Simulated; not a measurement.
# Ca2Pb6, PBE: a self-consistent calculation at fixed positions

Program: an electronic-structure code (development build), plane waves with its own PAW datasets. The cell is strained, with displaced atoms. It was generated, and needn't be a real material.

## Input

Lengths are in Å, energies in eV and positions fractional. Keys for the starting density, mixing and convergence are left out.

```yaml
crystal:
  lattice:
    - [10.089679, -0.203455, -0.104888]
    - [-0.101728, 4.938255, -0.008453]
    - [-0.052444, -0.008453, 4.705892]
  atoms:
    - { symbol: Ca, position: [0.97876, 0.009648, 0.003445] }
    - { symbol: Ca, position: [0.520492, 0.985172, 0.015765] }
    - { symbol: Pb, position: [0.025348, 0.447538, 0.474918] }
    - { symbol: Pb, position: [0.533272, 0.474184, 0.439778] }
    - { symbol: Pb, position: [0.277901, 0.962598, 0.514168] }
    - { symbol: Pb, position: [0.764314, 0.024216, 0.493235] }
    - { symbol: Pb, position: [0.294719, 0.514256, 0.048038] }
    - { symbol: Pb, position: [0.757978, 0.47784, 0.01067] }
kpoints:
  mp_grid: { grid: [2, 4, 4], shift: [0.0, 0.5, 0.5] }
magnetization:
  spin_polarized: false
scf:
  occupations: { method: fermi_dirac }
  lower_state_search: "off"
hamiltonian:
  pseudopotentials: { kind: paw }
  xc: pbe
basis:
  ecutwfc: 420
```

## Result

- Free energy: -75073.7883 eV per cell, -9384.2235 eV per atom (its zero depends on the PAW datasets)
- Energy extrapolated to zero smearing: -75073.7319 eV per cell
- Valence electrons: 104
- k-points at the start of the run: 16
- Spin: not polarised

Electrons near each atom are the smooth valence density's integral over a sphere (radii in Å: Ca 1.40, Pb 1.40). The spheres may overlap, only waves up to 11 Å⁻¹ are summed, and the values aren't ionic charges.

| Atom | Electrons |
|---|---|
| Ca 1 | 8.45 |
| Ca 2 | 8.49 |
| Pb 3 | 12.03 |
| Pb 4 | 12.11 |
| Pb 5 | 12.01 |
| Pb 6 | 12.09 |
| Pb 7 | 12.05 |
| Pb 8 | 12.08 |

Long-wave Fourier components of the smooth valence density, as its integral over the cell times exp(-iG·r), in electrons:

| h k l | d, Å | Re | Im |
|---|---|---|---|
| 1 0 0 | 10.082 | -3.97 | 3.72 |
| 2 0 0 | 5.041 | -5.80 | 4.84 |
| 0 1 0 | 4.935 | -5.90 | -4.67 |
| 0 0 1 | 4.705 | -5.75 | -9.81 |
| 1 -1 0 | 4.506 | -4.19 | 4.98 |
| 1 1 0 | 4.363 | 7.65 | -2.33 |
| 1 0 -1 | 4.299 | -1.72 | -1.07 |
| 1 0 1 | 4.229 | -2.20 | 5.32 |
| 2 -1 0 | 3.601 | -2.21 | 9.14 |
| 2 0 -1 | 3.477 | -1.83 | 9.35 |
| 2 1 0 | 3.457 | -5.96 | 1.29 |
| 0 1 -1 | 3.413 | -4.16 | -3.99 |
| 2 0 1 | 3.403 | -2.99 | 4.14 |
| 0 1 1 | 3.398 | -6.08 | 9.98 |

This state isn't known to be the ground state.
